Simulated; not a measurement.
# Pd, r2SCAN: a self-consistent calculation at fixed positions

Program: an electronic-structure code (development build), plane waves with its own PAW datasets. The system is an isolated atom, molecule or cluster in a periodic box.

## Input

Lengths are in Å, energies in eV and positions fractional. Keys for the starting density, mixing and convergence are left out.

```yaml
crystal:
  lattice:
    - [11.137652, 0.0, 0.0]
    - [0.0, 9.594262, 0.0]
    - [0.0, 0.0, 8.622709]
  atoms:
    - { symbol: Pd, position: [0.425498, 0.523748, 0.083187] }
kpoints:
  mp_grid: { grid: [1, 1, 1], shift: [0.0, 0.0, 0.0] }
magnetization:
  spin_polarized: false
scf:
  occupations: { method: fermi_dirac }
  lower_state_search: "off"
hamiltonian:
  pseudopotentials: { kind: paw }
  xc: r2scan
basis:
  ecutwfc: 500
```

## Result

- Free energy: -6981.6554 eV per cell, -6981.6554 eV per atom (its zero depends on the PAW datasets)
- Energy extrapolated to zero smearing: -6981.6437 eV per cell
- Valence electrons: 18
- k-points at the start of the run: 1
- Spin: not polarised

Electrons near each atom are the smooth valence density's integral over a sphere (radii in Å: Pd 1.40). The spheres may overlap, only waves up to 11 Å⁻¹ are summed, and the values aren't ionic charges.

| Atom | Electrons |
|---|---|
| Pd 1 | 17.04 |

Long-wave Fourier components of the smooth valence density, as its integral over the cell times exp(-iG·r), in electrons:

| h k l | d, Å | Re | Im |
|---|---|---|---|
| 1 0 0 | 11.138 | -15.5 | -7.85 |
| 0 1 0 | 9.594 | -17.0 | 2.56 |
| 0 0 1 | 8.623 | 14.7 | -8.49 |
| 1 1 0 | 7.269 | 15.8 | 5.22 |
| 1 -1 0 | 7.269 | 13.6 | 9.64 |
| 1 0 1 | 6.818 | -16.4 | 0.90 |
| 1 0 -1 | 6.818 | -9.03 | -13.8 |
| 0 1 1 | 6.413 | -12.8 | 10.1 |
| 0 1 -1 | 6.413 | -15.2 | -5.94 |
| 2 0 0 | 5.569 | 9.37 | 12.7 |
| 1 1 1 | 5.558 | 15.5 | -3.19 |
| 1 1 -1 | 5.558 | 10.5 | 11.8 |
| 1 -1 1 | 5.558 | 15.7 | 1.49 |
| 1 -1 -1 | 5.558 | 6.59 | 14.3 |

This state isn't known to be the ground state.
